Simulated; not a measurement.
# Cs2Ni2Br6, r2SCANh: a self-consistent calculation at fixed positions

Program: an electronic-structure code (development build), plane waves with its own PAW datasets. The cell is strained, with displaced atoms. It was generated, and needn't be a real material.

## Input

Lengths are in Å, energies in eV and positions fractional. Keys for the starting density, mixing and convergence are left out.

```yaml
crystal:
  lattice:
    - [7.813721, -0.074246, -0.028834]
    - [-3.97116, 6.462685, 0.025645]
    - [-0.024066, 0.010821, 6.339317]
  atoms:
    - { symbol: Cs, position: [0.332993, 0.657532, 0.752547] }
    - { symbol: Cs, position: [0.668576, 0.327389, 0.245558] }
    - { symbol: Ni, position: [0.00664, 0.002423, 0.990446] }
    - { symbol: Ni, position: [0.998232, 0.994146, 0.496259] }
    - { symbol: Br, position: [0.170963, 0.322884, 0.25771] }
    - { symbol: Br, position: [0.848427, 0.163017, 0.741123] }
    - { symbol: Br, position: [0.686198, 0.852224, 0.251888] }
    - { symbol: Br, position: [0.839803, 0.683056, 0.754887] }
    - { symbol: Br, position: [0.144586, 0.835599, 0.236886] }
    - { symbol: Br, position: [0.316656, 0.166, 0.753501] }
kpoints:
  mp_grid: { grid: [2, 2, 2], shift: [0, 0, 0] }
magnetization:
  spin_polarized: false
scf:
  occupations: { method: fermi_dirac }
hamiltonian:
  pseudopotentials: { kind: paw }
  xc: r2scanh
basis:
  ecutwfc: 500
```

## Result

The hybrid ran on the mesh above. Its free energy and density were then corrected to a 3×3×3 mesh, by adding the change that an r2SCAN run showed between the two meshes.

- Free energy: -39825.9095 eV per cell, -3982.5910 eV per atom (its zero depends on the PAW datasets)
- Valence electrons: 96
- k-points at the start of the run: 8
- Spin: not polarised

Electrons near each atom are the smooth valence density's integral over a sphere (radii in Å: Cs 1.40, Ni 1.38, Br 1.40). The spheres may overlap, only waves up to 11 Å⁻¹ are summed, and the values aren't ionic charges.

| Atom | Electrons |
|---|---|
| Cs 1 | 6.67 |
| Cs 2 | 6.66 |
| Ni 3 | 17.16 |
| Ni 4 | 17.14 |
| Br 5 | 6.09 |
| Br 6 | 6.09 |
| Br 7 | 6.09 |
| Br 8 | 6.10 |
| Br 9 | 6.10 |
| Br 10 | 6.09 |

Long-wave Fourier components of the smooth valence density, as the integral over the cell of the density times exp(-iG·r), in electrons:

| h k l | d, Å | Re | Im |
|---|---|---|---|
| 1 -1 0 | 6.734 | 35.3 | -0.35 |
| 1 0 0 | 6.618 | 35.0 | -0.48 |
| 0 1 0 | 6.425 | 33.9 | -0.23 |
| 0 0 1 | 6.339 | 0.38 | 0.60 |
| 1 -1 -1 | 4.635 | 1.97 | -2.31 |
| 1 -1 1 | 4.597 | -2.39 | 0.01 |
| 1 0 -1 | 4.588 | -2.31 | -1.70 |
| 1 0 1 | 4.568 | 2.06 | -0.56 |
| 0 1 1 | 4.520 | -1.56 | -0.21 |
| 0 1 -1 | 4.505 | 1.56 | 0.01 |
| 2 -1 0 | 3.906 | 30.7 | -2.82 |
| 1 -2 0 | 3.787 | 30.1 | -1.27 |
| 1 1 0 | 3.725 | 29.9 | 1.37 |
| 2 -2 0 | 3.367 | 14.4 | -1.48 |

This state isn't known to be the ground state. Spin polarisation was switched off, and a magnetic state may lie much lower.
